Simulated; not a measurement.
# Y2As2O2, r2SCAN: a self-consistent calculation at fixed positions

Program: an electronic-structure code (development build), plane waves with its own PAW datasets. The cell is a known structure type with other elements put in, at an estimated volume. It was generated, and needn't be a real material.

## Input

Lengths are in Å, energies in eV and positions fractional. Keys for the starting density, mixing and convergence are left out.

```yaml
crystal:
  lattice:
    - [4.011679, 0.0, 0.0]
    - [-2.005839, 3.474217, 0.0]
    - [-2.005839, 1.158072, 6.652678]
  atoms:
    - { symbol: "Y", position: [0.2412, 0.7588, 0.7236] }
    - { symbol: "Y", position: [0.7588, 0.2412, 0.2764] }
    - { symbol: As, position: [0.372, 0.628, 0.116] }
    - { symbol: As, position: [0.628, 0.372, 0.884] }
    - { symbol: O, position: [0.117, 0.883, 0.351] }
    - { symbol: O, position: [0.883, 0.117, 0.649] }
kpoints:
  mp_grid: { grid: [5, 5, 3], shift: [0.5, 0.5, 0.5] }
magnetization:
  spin_polarized: false
scf:
  occupations: { method: methfessel_paxton, width: 0.0539 }
  lower_state_search: "off"
hamiltonian:
  pseudopotentials: { kind: paw }
  xc: r2scan
basis:
  ecutwfc: 500
```

## Result

- Free energy: -18587.4531 eV per cell, -3097.9088 eV per atom (its zero depends on the PAW datasets)
- Energy extrapolated to zero smearing: -18587.4521 eV per cell
- Valence electrons: 64
- k-points at the start of the run: 24
- Spin: not polarised

Electrons near each atom are the smooth valence density's integral over a sphere (radii in Å: Y 1.40, As 1.40, O 0.95). The spheres may overlap, only waves up to 11 Å⁻¹ are summed, and the values aren't ionic charges.

| Atom | Electrons |
|---|---|
| Y 1 | 9.25 |
| Y 2 | 9.25 |
| As 3 | 14.47 |
| As 4 | 14.47 |
| O 5 | 5.65 |
| O 6 | 5.65 |

Long-wave Fourier components of the smooth valence density, as its integral over the cell times exp(-iG·r), in electrons:

| h k l | d, Å | Re | Im |
|---|---|---|---|
| 0 0 1 | 6.653 | 10.6 | 0.00 |
| 0 1 0 | 3.423 | -7.24 | 0.00 |
| 1 0 0 | 3.423 | -7.24 | 0.00 |
| 1 -1 -1 | 3.423 | -7.24 | 0.00 |
| 0 0 2 | 3.326 | -11.6 | 0.00 |
| 0 1 1 | 3.281 | -11.4 | 0.00 |
| 1 0 -1 | 3.281 | -11.4 | 0.00 |
| 1 -1 0 | 3.281 | -11.4 | 0.00 |
| 0 1 -1 | 2.851 | -18.4 | 0.00 |
| 1 0 1 | 2.851 | -18.4 | 0.00 |
| 1 -1 -2 | 2.851 | -18.4 | 0.00 |
| 0 1 2 | 2.621 | 7.08 | 0.00 |
| 1 0 -2 | 2.621 | 7.08 | 0.00 |
| 1 -1 1 | 2.621 | 7.06 | 0.00 |

This state isn't known to be the ground state.
